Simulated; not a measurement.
# I6YbNbBa2, r2SCAN: a self-consistent calculation at fixed positions

Program: an electronic-structure code (development build), plane waves with its own PAW datasets. The cell is a known structure type with other elements put in, then strained and with its atoms displaced. It was generated, and needn't be a real material.

## Input

Lengths are in Å, energies in eV and positions fractional. Keys for the starting density, mixing and convergence are left out.

```yaml
crystal:
  lattice:
    - [3.789406, 3.952243, 5.418044]
    - [3.819923, -3.987332, 5.421232]
    - [3.94787, 3.956645, -5.515871]
  atoms:
    - { symbol: I, position: [0.289036, 0.950493, 0.182903] }
    - { symbol: I, position: [0.23796, 0.4843, 0.77491] }
    - { symbol: I, position: [0.714341, 0.051253, 0.812545] }
    - { symbol: I, position: [0.778982, 0.483596, 0.183519] }
    - { symbol: Yb, position: [0.957411, 0.521733, 0.512471] }
    - { symbol: I, position: [0.255246, 0.528447, 0.275147] }
    - { symbol: I, position: [0.741666, 0.464119, 0.72567] }
    - { symbol: Nb, position: [0.493714, 0.520374, 0.022918] }
    - { symbol: Ba, position: [0.763265, 0.974497, 0.227189] }
    - { symbol: Ba, position: [0.241723, 0.998453, 0.762914] }
kpoints:
  mp_grid: { grid: [3, 3, 3], shift: [0.5, 0.5, 0.5] }
magnetization:
  spin_polarized: false
scf:
  occupations: { method: fermi_dirac, width: 0.0119 }
  lower_state_search: standard
hamiltonian:
  pseudopotentials: { kind: paw }
  xc: r2scan
basis:
  ecutwfc: 500
```

## Result

- Free energy: -75475.0862 eV per cell, -7547.5086 eV per atom (its zero depends on the PAW datasets)
- Energy extrapolated to zero smearing: -75475.0835 eV per cell
- Valence electrons: 159
- k-points at the start of the run: 14
- Spin: not polarised

Electrons near each atom are the smooth valence density's integral over a sphere (radii in Å: I 1.40, Yb 1.40, Nb 1.40, Ba 1.40). The spheres may overlap, only waves up to 11 Å⁻¹ are summed, and the values aren't ionic charges.

| Atom | Electrons |
|---|---|
| I 1 | 15.32 |
| I 2 | 15.21 |
| I 3 | 15.26 |
| I 4 | 15.33 |
| Yb 5 | 22.24 |
| I 6 | 15.25 |
| I 7 | 15.29 |
| Nb 8 | 11.99 |
| Ba 9 | 7.29 |
| Ba 10 | 7.30 |

Long-wave Fourier components of the smooth valence density, as its integral over the cell times exp(-iG·r), in electrons:

| h k l | d, Å | Re | Im |
|---|---|---|---|
| 0 1 -1 | 6.427 | 3.95 | -1.27 |
| 1 0 0 | 6.421 | 6.37 | 5.08 |
| 0 0 1 | 6.412 | 6.78 | 1.39 |
| 1 1 0 | 6.252 | -4.58 | -3.81 |
| 0 1 0 | 5.573 | -47.3 | 1.72 |
| 1 0 1 | 5.530 | -45.8 | -0.73 |
| 1 1 -1 | 5.466 | 42.3 | 0.42 |
| 1 -1 1 | 3.970 | 12.6 | 5.52 |
| 1 0 -1 | 3.939 | -14.1 | -3.67 |
| 0 1 -2 | 3.926 | -14.0 | -3.92 |
| 1 1 1 | 3.883 | 14.0 | -3.67 |
| 1 2 -1 | 3.867 | -11.7 | -1.86 |
| 2 1 0 | 3.850 | -12.8 | -5.85 |
| 1 -1 0 | 3.384 | -25.4 | -5.23 |

This state isn't known to be the ground state.
